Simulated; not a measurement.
# Fe2Cr4S8, a composed functional: a self-consistent calculation at fixed positions

Program: an electronic-structure code (development build), plane waves with its own PAW datasets. The cell is strained, with displaced atoms. It was generated, and needn't be a real material.

## Input

Lengths are in Å, energies in eV and positions fractional. Keys for the starting density, mixing and convergence are left out.

```yaml
crystal:
  lattice:
    - [-0.085849, 5.103856, 5.309546]
    - [4.91341, 0.10575, 5.117946]
    - [5.029244, 5.02809, -0.010084]
  atoms:
    - { symbol: Fe, position: [0.000983, 0.012771, 0.997264] }
    - { symbol: Fe, position: [0.235216, 0.255938, 0.24926] }
    - { symbol: Cr, position: [0.613134, 0.626164, 0.629639] }
    - { symbol: Cr, position: [0.116497, 0.620096, 0.629477] }
    - { symbol: Cr, position: [0.618333, 0.629897, 0.125772] }
    - { symbol: Cr, position: [0.619963, 0.115418, 0.637855] }
    - { symbol: S, position: [0.37599, 0.383417, 0.390047] }
    - { symbol: S, position: [0.404131, 0.865597, 0.861095] }
    - { symbol: S, position: [0.375181, 0.38873, 0.842532] }
    - { symbol: S, position: [0.86315, 0.414969, 0.853247] }
    - { symbol: S, position: [0.849445, 0.388055, 0.382342] }
    - { symbol: S, position: [0.871108, 0.866328, 0.876138] }
    - { symbol: S, position: [0.371547, 0.852831, 0.39076] }
    - { symbol: S, position: [0.866538, 0.862198, 0.412972] }
kpoints:
  mp_grid: { grid: [3, 3, 3], shift: [0.0, 0.5, 0.5] }
magnetization:
  spin_polarized: false
scf:
  occupations: { method: fermi_dirac }
  lower_state_search: "off"
hamiltonian:
  pseudopotentials: { kind: paw }
  xc:
    exchange: { pbe: { weight: 1.0, kappa: 1.017, mu: 0.1674 } }
    correlation: lyp
basis:
  ecutwfc: 420
```

## Result

- Free energy: -29525.8315 eV per cell, -2108.9880 eV per atom (its zero depends on the PAW datasets)
- Energy extrapolated to zero smearing: -29525.3552 eV per cell
- Valence electrons: 136
- k-points at the start of the run: 14
- Spin: not polarised

Electrons near each atom are the smooth valence density's integral over a sphere (radii in Å: Fe 1.40, Cr 1.40, S 1.32). The spheres may overlap, only waves up to 11 Å⁻¹ are summed, and the values aren't ionic charges.

| Atom | Electrons |
|---|---|
| Fe 1 | 15.46 |
| Fe 2 | 15.52 |
| Cr 3 | 13.35 |
| Cr 4 | 13.41 |
| Cr 5 | 13.23 |
| Cr 6 | 13.30 |
| S 7 | 5.34 |
| S 8 | 5.40 |
| S 9 | 5.39 |
| S 10 | 5.43 |
| S 11 | 5.35 |
| S 12 | 5.34 |
| S 13 | 5.37 |
| S 14 | 5.37 |

Long-wave Fourier components of the smooth valence density, as its integral over the cell times exp(-iG·r), in electrons:

| h k l | d, Å | Re | Im |
|---|---|---|---|
| 1 0 0 | 5.996 | -4.16 | 3.83 |
| 0 0 1 | 5.883 | -4.83 | 7.48 |
| 1 1 1 | 5.867 | -5.74 | -6.41 |
| 0 1 0 | 5.708 | -5.60 | 5.22 |
| 1 1 0 | 5.213 | -1.78 | -1.95 |
| 0 1 1 | 5.011 | 0.10 | -0.45 |
| 1 0 1 | 5.011 | -0.78 | -1.07 |
| 1 0 -1 | 3.686 | 25.3 | 2.29 |
| 2 1 1 | 3.679 | 25.2 | 0.56 |
| 1 1 2 | 3.556 | 25.1 | 0.65 |
| 0 1 -1 | 3.550 | 25.4 | -1.56 |
| 1 2 1 | 3.543 | 24.8 | -1.47 |
| 1 -1 0 | 3.531 | 24.8 | 3.76 |
| 2 1 0 | 3.186 | 21.9 | 25.2 |

This state isn't known to be the ground state.
